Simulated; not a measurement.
# RuNaO2, PBE +U: a self-consistent calculation at fixed positions

Program: an electronic-structure code (development build), plane waves with its own PAW datasets. The cell is strained, with displaced atoms. It was generated, and needn't be a real material.

## Input

Lengths are in Å, energies in eV and positions fractional. Keys for the starting density, mixing and convergence are left out.

```yaml
crystal:
  lattice:
    - [1.534774, 2.554118, 0.005338]
    - [-1.531367, 2.55215, 0.006838]
    - [-0.003867, -1.689282, 5.470548]
  atoms:
    - { symbol: Ru, position: [0.521552, 0.480403, 0.521023], spin: 2.0 }
    - { symbol: Na, position: [0.04161, 0.959611, 0.017049] }
    - { symbol: O, position: [0.228935, 0.217609, 0.699665] }
    - { symbol: O, position: [0.769313, 0.74247, 0.308287] }
kpoints:
  mp_grid: { grid: [7, 7, 4], shift: [0.0, 0.0, 0.0] }
magnetization:
  spin_polarized: true
scf:
  occupations: { method: tetrahedron }
  lower_state_search: "off"
hamiltonian:
  pseudopotentials: { kind: paw }
  xc: pbe
  hubbard:
    projectors: all-electron-ortho-atomic
    sites:
      - { l: d, u_eff: 3.78, site: 0 }
      - { l: p, u_eff: 0.0, site: 2 }
      - { l: p, u_eff: 0.0, site: 3 }
    v: [{ species: [Ru, O], l: [d, p], v: 0.59, r_cut: 2.36 }]
basis:
  ecutwfc: 420
```

## Result

- Free energy: -8496.9964 eV per cell, -2124.2491 eV per atom (its zero depends on the PAW datasets)
- Valence electrons: 37
- k-points at the start of the run: 99
- Spin: collinear
- Total spin moment of the cell: about 1.0 μB

Electrons near each atom are the smooth valence density's integral over a sphere (radii in Å: Ru 1.40, Na 1.40, O 0.95). The spheres may overlap, only waves up to 11 Å⁻¹ are summed, and the values aren't ionic charges. The spin moments are the program's own, from other spheres that don't overlap.

| Atom | Electrons | Spin moment, μB |
|---|---|---|
| Ru 1 | 15.70 | 0.62 |
| Na 2 | 8.48 | 0.00 |
| O 3 | 5.80 | 0.05 |
| O 4 | 5.73 | 0.04 |

Long-wave Fourier components of the smooth valence density, as the integral over the cell of the density times exp(-iG·r), in electrons:

| h k l | d, Å | Re | Im |
|---|---|---|---|
| 0 0 1 | 5.475 | -9.14 | 0.98 |
| 0 0 2 | 2.737 | 8.14 | -3.35 |
| 1 0 0 | 2.598 | -1.16 | -0.50 |
| 0 1 0 | 2.595 | -1.53 | 0.65 |
| 1 1 -1 | 2.521 | -0.83 | -0.20 |
| 1 0 -1 | 2.504 | 6.41 | -1.20 |
| 0 1 -1 | 2.500 | 5.98 | 3.05 |
| 1 1 0 | 2.441 | 6.42 | -1.13 |
| 1 0 1 | 2.216 | 18.0 | -3.98 |
| 0 1 1 | 2.216 | 18.7 | 1.40 |
| 1 1 -2 | 2.164 | 17.8 | 3.89 |
| 1 0 -2 | 2.051 | 2.56 | -0.86 |
| 0 1 -2 | 2.048 | 2.60 | 0.74 |
| 1 1 1 | 2.020 | 2.47 | 0.59 |

This state isn't known to be the ground state.
